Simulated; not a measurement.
# Na2Ta2N2, PBE: a self-consistent calculation at fixed positions

Program: an electronic-structure code (development build), plane waves with its own PAW datasets. The cell is a known structure type with other elements put in, then strained and with its atoms displaced. It was generated, and needn't be a real material.

## Input

Lengths are in Å, energies in eV and positions fractional. Keys for the starting density, mixing and convergence are left out.

```yaml
crystal:
  lattice:
    - [3.22911, 0.044513, 0.012188]
    - [0.044513, 3.277205, 0.026903]
    - [0.030857, 0.068109, 8.27629]
  atoms:
    - { symbol: Na, position: [0.98836, 0.539221, 0.885301] }
    - { symbol: Na, position: [0.482452, 0.938011, 0.090371] }
    - { symbol: Ta, position: [0.979149, 0.475214, 0.352418] }
    - { symbol: Ta, position: [0.479859, 0.975687, 0.665087] }
    - { symbol: "N", position: [0.013561, 0.506523, 0.599702] }
    - { symbol: "N", position: [0.496193, 0.9788, 0.386449] }
kpoints:
  mp_grid: { grid: [6, 6, 2], shift: [0.5, 0.5, 0.5] }
magnetization:
  spin_polarized: false
scf:
  occupations: { method: fermi_dirac }
  lower_state_search: "off"
hamiltonian:
  pseudopotentials: { kind: paw }
  xc: pbe
basis:
  ecutwfc: 420
```

## Result

- Free energy: -23604.9944 eV per cell, -3934.1657 eV per atom (its zero depends on the PAW datasets)
- Energy extrapolated to zero smearing: -23604.9302 eV per cell
- Valence electrons: 54
- k-points at the start of the run: 36
- Spin: not polarised

Electrons near each atom are the smooth valence density's integral over a sphere (radii in Å: Na 1.40, Ta 1.40, N 1.02). The spheres may overlap, only waves up to 11 Å⁻¹ are summed, and the values aren't ionic charges.

| Atom | Electrons |
|---|---|
| Na 1 | 8.69 |
| Na 2 | 8.53 |
| Ta 3 | 11.17 |
| Ta 4 | 11.06 |
| N 5 | 4.91 |
| N 6 | 4.84 |

Long-wave Fourier components of the smooth valence density, as its integral over the cell times exp(-iG·r), in electrons:

| h k l | d, Å | Re | Im |
|---|---|---|---|
| 0 0 1 | 8.275 | -6.81 | 1.46 |
| 0 0 2 | 4.138 | -0.87 | 1.59 |
| 0 1 0 | 3.276 | -0.33 | 4.91 |
| 1 0 0 | 3.228 | 0.00 | -0.64 |
| 0 1 1 | 3.063 | -0.02 | 1.99 |
| 0 1 -1 | 3.029 | 2.31 | 4.05 |
| 1 0 1 | 3.015 | -0.58 | 1.42 |
| 1 0 -1 | 3.000 | -2.14 | -1.54 |
| 0 0 3 | 2.758 | 9.36 | -2.61 |
| 0 1 2 | 2.589 | 1.96 | -14.1 |
| 1 0 2 | 2.554 | -2.74 | 15.4 |
| 0 1 -2 | 2.548 | -1.83 | 16.1 |
| 1 0 -2 | 2.536 | 2.29 | -15.7 |
| 1 1 0 | 2.331 | -24.8 | -4.40 |

This state isn't known to be the ground state.
